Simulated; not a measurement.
# Ru2O4, a composed functional: a self-consistent calculation at fixed positions

Program: an electronic-structure code (development build), plane waves with its own PAW datasets. The cell matches entry 1548818 of the Crystallography Open Database, at 0.974 times its volume per atom.

## Input

Lengths are in Å, energies in eV and positions fractional. Keys for the starting density, mixing and convergence are left out.

```yaml
crystal:
  lattice:
    - [4.452931, 0.0, 0.0]
    - [0.0, 4.452931, 0.0]
    - [0.0, 0.0, 3.079649]
  atoms:
    - { symbol: Ru, position: [0.0, 0.0, 0.0], spin: 2.0 }
    - { symbol: Ru, position: [0.5, 0.5, 0.5], spin: -2.0 }
    - { symbol: O, position: [0.3058, 0.3058, 0.0], spin: 0.0 }
    - { symbol: O, position: [0.1942, 0.8058, 0.5], spin: 0.0 }
    - { symbol: O, position: [0.6942, 0.6942, 0.0], spin: 0.0 }
    - { symbol: O, position: [0.8058, 0.1942, 0.5], spin: 0.0 }
kpoints:
  mp_grid: { grid: [4, 4, 6], shift: [0, 0, 0] }
magnetization:
  spin_polarized: true
scf:
  occupations: { method: methfessel_paxton, width: 0.0395 }
hamiltonian:
  pseudopotentials: { kind: paw }
  xc:
    exchange: pbe
    correlation: pbe
    exx: { coeff: 0.132, omega: 0.176 }
basis:
  ecutwfc: 420
```

## Result

- Free energy: -14024.2574 eV per cell, -2337.3762 eV per atom (its zero depends on the PAW datasets)
- Energy extrapolated to zero smearing: -14024.2573 eV per cell
- Valence electrons: 56
- k-points at the start of the run: 28
- Spin: collinear
- Total spin moment of the cell: about 0.1 μB

Electrons near each atom are the smooth valence density's integral over a sphere (radii in Å: Ru 1.40, O 0.95). The spheres may overlap, only waves up to 11 Å⁻¹ are summed, and the values aren't ionic charges. The spin moments are the program's own, from other spheres that don't overlap.

| Atom | Electrons | Spin moment, μB |
|---|---|---|
| Ru 1 | 15.96 | 0.80 |
| Ru 2 | 15.97 | -0.74 |
| O 3 | 5.80 | 0.00 |
| O 4 | 5.80 | 0.01 |
| O 5 | 5.80 | 0.00 |
| O 6 | 5.80 | 0.01 |

Long-wave Fourier components of the smooth valence density, as its integral over the cell times exp(-iG·r), in electrons:

| h k l | d, Å | Re | Im |
|---|---|---|---|
| 1 1 0 | 3.149 | 21.8 | 0.00 |
| 1 -1 0 | 3.149 | 21.8 | 0.00 |
| 0 1 1 | 2.533 | 10.6 | 0.00 |
| 0 1 -1 | 2.533 | 10.6 | 0.00 |
| 1 0 1 | 2.533 | 10.6 | 0.00 |
| 1 0 -1 | 2.533 | 10.6 | 0.00 |
| 0 2 0 | 2.227 | 3.16 | 0.00 |
| 2 0 0 | 2.227 | 3.16 | 0.00 |
| 1 1 1 | 2.202 | -11.9 | 0.00 |
| 1 1 -1 | 2.202 | -11.9 | 0.00 |
| 1 -1 1 | 2.202 | 11.9 | 0.00 |
| 1 -1 -1 | 2.202 | 11.9 | 0.00 |
| 1 2 0 | 1.991 | 7.41 | 0.00 |
| 1 -2 0 | 1.991 | -7.42 | 0.00 |

This state isn't known to be the ground state.
